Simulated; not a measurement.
# V, PBE: a self-consistent calculation at fixed positions

Program: an electronic-structure code (development build), plane waves with its own PAW datasets. The cell matches entry 4001362 of the Crystallography Open Database, at 0.980 times its volume per atom.

## Input

Lengths are in Å, energies in eV and positions fractional. Keys for the starting density, mixing and convergence are left out.

```yaml
crystal:
  lattice:
    - [-1.504064, 1.504064, 1.504064]
    - [1.504064, -1.504064, 1.504064]
    - [1.504064, 1.504064, -1.504064]
  atoms:
    - { symbol: V, position: [0.0, 0.0, 0.0] }
kpoints:
  mp_grid: { grid: [8, 8, 8], shift: [0.0, 0.0, 0.0] }
magnetization:
  spin_polarized: false
scf:
  occupations: { method: fermi_dirac }
  lower_state_search: "off"
hamiltonian:
  pseudopotentials: { kind: paw }
  xc: pbe
basis:
  ecutwfc: 420
```

## Result

- Free energy: -2912.4500 eV per cell, -2912.4500 eV per atom (its zero depends on the PAW datasets)
- Energy extrapolated to zero smearing: -2912.4236 eV per cell
- Valence electrons: 13
- k-points at the start of the run: 29
- Spin: not polarised

Electrons near each atom are the smooth valence density's integral over a sphere (radii in Å: V 1.40). The spheres may overlap, only waves up to 11 Å⁻¹ are summed, and the values aren't ionic charges.

| Atom | Electrons |
|---|---|
| V 1 | 12.48 |

Long-wave Fourier components of the smooth valence density, as its integral over the cell times exp(-iG·r), in electrons:

| h k l | d, Å | Re | Im |
|---|---|---|---|
| 0 0 1 | 2.127 | 6.07 | 0.00 |
| 0 1 0 | 2.127 | 6.07 | 0.00 |
| 0 1 -1 | 2.127 | 6.07 | 0.00 |
| 1 0 0 | 2.127 | 6.07 | 0.00 |
| 1 0 -1 | 2.127 | 6.07 | 0.00 |
| 1 -1 0 | 2.127 | 6.07 | 0.00 |
| 1 1 -1 | 1.504 | 3.76 | 0.00 |
| 1 -1 1 | 1.504 | 3.76 | 0.00 |
| 1 -1 -1 | 1.504 | 3.76 | 0.00 |
| 0 1 1 | 1.228 | 2.41 | 0.00 |
| 0 1 -2 | 1.228 | 2.41 | 0.00 |
| 0 2 -1 | 1.228 | 2.41 | 0.00 |
| 1 0 1 | 1.228 | 2.41 | 0.00 |
| 1 0 -2 | 1.228 | 2.41 | 0.00 |

This state isn't known to be the ground state.
